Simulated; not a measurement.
# La2GeMgF6, ωPBEh: a self-consistent calculation at fixed positions

Program: an electronic-structure code (development build), plane waves with its own PAW datasets. The cell is a known structure type with other elements put in, at an estimated volume. It was generated, and needn't be a real material.

## Input

Lengths are in Å, energies in eV and positions fractional. Keys for the starting density, mixing and convergence are left out.

```yaml
crystal:
  lattice:
    - [2.903843, 1.676533, 4.681095]
    - [-2.903843, 1.676533, 4.681095]
    - [0.0, -3.353065, 4.681095]
  atoms:
    - { symbol: La, position: [0.752, 0.752, 0.752] }
    - { symbol: Ge, position: [0.503, 0.503, 0.503] }
    - { symbol: Mg, position: [0.0, 0.0, 0.0] }
    - { symbol: F, position: [0.69, 0.255, 0.789] }
    - { symbol: F, position: [0.789, 0.69, 0.255] }
    - { symbol: F, position: [0.255, 0.789, 0.69] }
    - { symbol: F, position: [0.208, 0.324, 0.735] }
    - { symbol: F, position: [0.735, 0.208, 0.324] }
    - { symbol: F, position: [0.324, 0.735, 0.208] }
    - { symbol: La, position: [0.248, 0.248, 0.248] }
kpoints:
  mp_grid: { grid: [2, 2, 2], shift: [0, 0, 0] }
magnetization:
  spin_polarized: false
scf:
  occupations: { method: cold, width: 0.0296 }
hamiltonian:
  pseudopotentials: { kind: paw }
  xc: wpbeh
basis:
  ecutwfc: 420
```

## Result

The hybrid ran on the mesh above. Its free energy and density were then corrected to a 4×4×4 mesh, by adding the change that a PBE run showed between the two meshes.

- Free energy: -23572.7749 eV per cell, -2357.2775 eV per atom (its zero depends on the PAW datasets)
- Valence electrons: 88
- k-points at the start of the run: 4
- Spin: not polarised

Electrons near each atom are the smooth valence density's integral over a sphere (radii in Å: La 1.40, Ge 1.40, Mg 1.40, F 0.96). The spheres may overlap, only waves up to 11 Å⁻¹ are summed, and the values aren't ionic charges.

| Atom | Electrons |
|---|---|
| La 1 | 8.22 |
| Ge 2 | 13.82 |
| Mg 3 | 9.21 |
| F 4 | 6.79 |
| F 5 | 6.79 |
| F 6 | 6.79 |
| F 7 | 6.79 |
| F 8 | 6.79 |
| F 9 | 6.79 |
| La 10 | 8.23 |

Long-wave Fourier components of the smooth valence density, as its integral over the cell times exp(-iG·r), in electrons:

| h k l | d, Å | Re | Im |
|---|---|---|---|
| 1 0 0 | 4.735 | -5.89 | 0.45 |
| 0 0 1 | 4.735 | -5.89 | 0.45 |
| 0 1 0 | 4.735 | -5.89 | 0.45 |
| 1 1 1 | 4.681 | -7.70 | 0.65 |
| 0 1 1 | 4.089 | 18.0 | 0.31 |
| 1 0 1 | 4.089 | 18.0 | 0.31 |
| 1 1 0 | 4.089 | 18.0 | 0.31 |
| 1 -1 0 | 2.904 | 12.3 | 0.93 |
| 0 1 -1 | 2.904 | 12.3 | 0.93 |
| 1 0 -1 | 2.904 | 12.3 | -0.93 |
| 1 1 2 | 2.879 | 14.5 | -0.06 |
| 2 1 1 | 2.879 | 14.5 | -0.06 |
| 1 2 1 | 2.879 | 14.5 | -0.06 |
| 1 -1 1 | 2.475 | -0.80 | -0.66 |

This state isn't known to be the ground state.
